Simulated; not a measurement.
# Pd2Co2O4, PBE +U: a self-consistent calculation at fixed positions

Program: an electronic-structure code (development build), plane waves with its own PAW datasets. The cell matches entry 4515175 of the Crystallography Open Database, at 1.036 times its volume per atom.

## Input

Lengths are in Å, energies in eV and positions fractional. Keys for the starting density, mixing and convergence are left out.

```yaml
crystal:
  lattice:
    - [1.43957831, 0.83114016, 6.0315548]
    - [-2.87915661, 1.66228031, 12.06310961]
    - [0.0, -1.66228031, 6.0315548]
  atoms:
    - { symbol: Pd, position: [0.0, 0.0, 0.0], spin: 1.0 }
    - { symbol: Pd, position: [0.0, 0.5, 0.0], spin: -1.0 }
    - { symbol: Co, position: [0.5, 0.25, 0.5], spin: 3.0 }
    - { symbol: Co, position: [0.5, 0.75, 0.5], spin: -3.0 }
    - { symbol: O, position: [0.11215, 0.056075, 0.11215] }
    - { symbol: O, position: [0.11215, 0.556075, 0.11215] }
    - { symbol: O, position: [0.88785, 0.443925, 0.88785] }
    - { symbol: O, position: [0.88785, 0.943925, 0.88785] }
kpoints:
  mp_grid: { grid: [7, 4, 7], shift: [0.0, 0.0, 0.0] }
magnetization:
  spin_polarized: true
scf:
  occupations: { method: tetrahedron }
hamiltonian:
  pseudopotentials: { kind: paw }
  xc: pbe
  hubbard:
    projectors: all-electron-ortho-atomic
    sites:
      - { species: Co, l: d, u_eff: 5.53 }
      - { species: Pd, l: d, u_eff: 1.43 }
basis:
  ecutwfc: 420
```

## Result

- Free energy: -26457.9321 eV per cell, -3307.2415 eV per atom (its zero depends on the PAW datasets)
- Valence electrons: 94
- k-points at the start of the run: 60
- Spin: collinear, with every site's spin moment under 0.01 μB

Electrons near each atom are the smooth valence density's integral over a sphere (radii in Å: Pd 1.40, Co 1.39, O 0.95). The spheres may overlap, only waves up to 11 Å⁻¹ are summed, and the values aren't ionic charges.

| Atom | Electrons |
|---|---|
| Pd 1 | 17.29 |
| Pd 2 | 17.29 |
| Co 3 | 17.65 |
| Co 4 | 17.65 |
| O 5 | 5.70 |
| O 6 | 5.70 |
| O 7 | 5.70 |
| O 8 | 5.70 |

Long-wave Fourier components of the smooth valence density, as its integral over the cell times exp(-iG·r), in electrons:

| h k l | d, Å | Re | Im |
|---|---|---|---|
| 1 2 1 | 6.032 | -10.6 | 0.00 |
| 2 4 2 | 3.016 | 40.2 | 0.00 |
| 0 2 0 | 2.470 | 8.46 | 0.00 |
| 0 0 1 | 2.470 | 8.48 | 0.00 |
| 1 0 0 | 2.470 | 8.48 | 0.00 |
| 1 0 1 | 2.404 | 43.0 | 0.00 |
| 1 2 0 | 2.404 | 43.0 | 0.00 |
| 0 2 1 | 2.404 | 43.0 | 0.00 |
| 1 4 1 | 2.184 | 24.5 | 0.00 |
| 1 2 2 | 2.184 | 24.6 | 0.00 |
| 2 2 1 | 2.184 | 24.6 | 0.00 |
| 2 2 2 | 2.053 | -15.6 | 0.00 |
| 1 4 2 | 2.053 | -15.5 | 0.00 |
| 2 4 1 | 2.053 | -15.5 | 0.00 |

This state isn't known to be the ground state.
